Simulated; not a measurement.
# Gd2As2, PBE: a self-consistent calculation at fixed positions

Program: an electronic-structure code (development build), plane waves with its own PAW datasets. The cell is a known structure type with other elements put in, at an estimated volume. It was generated, and needn't be a real material.

## Input

Lengths are in Å, energies in eV and positions fractional. Keys for the starting density, mixing and convergence are left out.

```yaml
crystal:
  lattice:
    - [2.97648655, 5.95297309, 2.97648655]
    - [2.97648655, 0.0, 2.97648655]
    - [-2.97648655, 0.0, 2.97648655]
  atoms:
    - { symbol: Gd, position: [0.0, 0.5, 0.5] }
    - { symbol: Gd, position: [0.5, 0.5, 0.0] }
    - { symbol: As, position: [0.0, 0.0, 0.0] }
    - { symbol: As, position: [0.5, 0.0, 0.5] }
kpoints:
  mp_grid: { grid: [3, 5, 4], shift: [0.5, 0.0, 0.0] }
magnetization:
  spin_polarized: true
scf:
  occupations: { method: fermi_dirac }
hamiltonian:
  pseudopotentials: { kind: paw }
  xc: pbe
basis:
  ecutwfc: 420
```

## Result

- Free energy: -28382.8450 eV per cell, -7095.7113 eV per atom (its zero depends on the PAW datasets)
- Energy extrapolated to zero smearing: -28382.8358 eV per cell
- Valence electrons: 66
- k-points at the start of the run: 24
- Spin: collinear
- Total spin moment of the cell: about 14.0 μB

Electrons near each atom are the smooth valence density's integral over a sphere (radii in Å: Gd 1.40, As 1.40). The spheres may overlap, only waves up to 11 Å⁻¹ are summed, and the values aren't ionic charges. The spin moments are the program's own, from other spheres that don't overlap.

| Atom | Electrons | Spin moment, μB |
|---|---|---|
| Gd 1 | 15.65 | 6.94 |
| Gd 2 | 15.65 | 6.94 |
| As 3 | 14.22 | -0.06 |
| As 4 | 14.22 | -0.06 |

Long-wave Fourier components of the smooth valence density, as its integral over the cell times exp(-iG·r), in electrons:

| h k l | d, Å | Re | Im |
|---|---|---|---|
| 0 1 0 | 3.437 | -1.05 | 0.00 |
| 1 0 1 | 3.437 | -1.05 | 0.00 |
| 1 0 -1 | 3.437 | -1.05 | 0.00 |
| 2 1 0 | 3.437 | -1.05 | 0.00 |
| 1 1 1 | 2.977 | 40.7 | 0.00 |
| 1 1 -1 | 2.977 | 40.7 | 0.00 |
| 2 0 0 | 2.977 | 40.7 | 0.00 |
| 0 0 2 | 2.105 | 29.0 | 0.00 |
| 2 2 0 | 2.105 | 29.0 | 0.00 |
| 1 -1 1 | 2.105 | 29.0 | 0.00 |
| 1 -1 -1 | 2.105 | 29.0 | 0.00 |
| 3 1 1 | 2.105 | 29.0 | 0.00 |
| 3 1 -1 | 2.105 | 29.0 | 0.00 |
| 2 1 -2 | 1.795 | 1.69 | 0.00 |

This state isn't known to be the ground state.
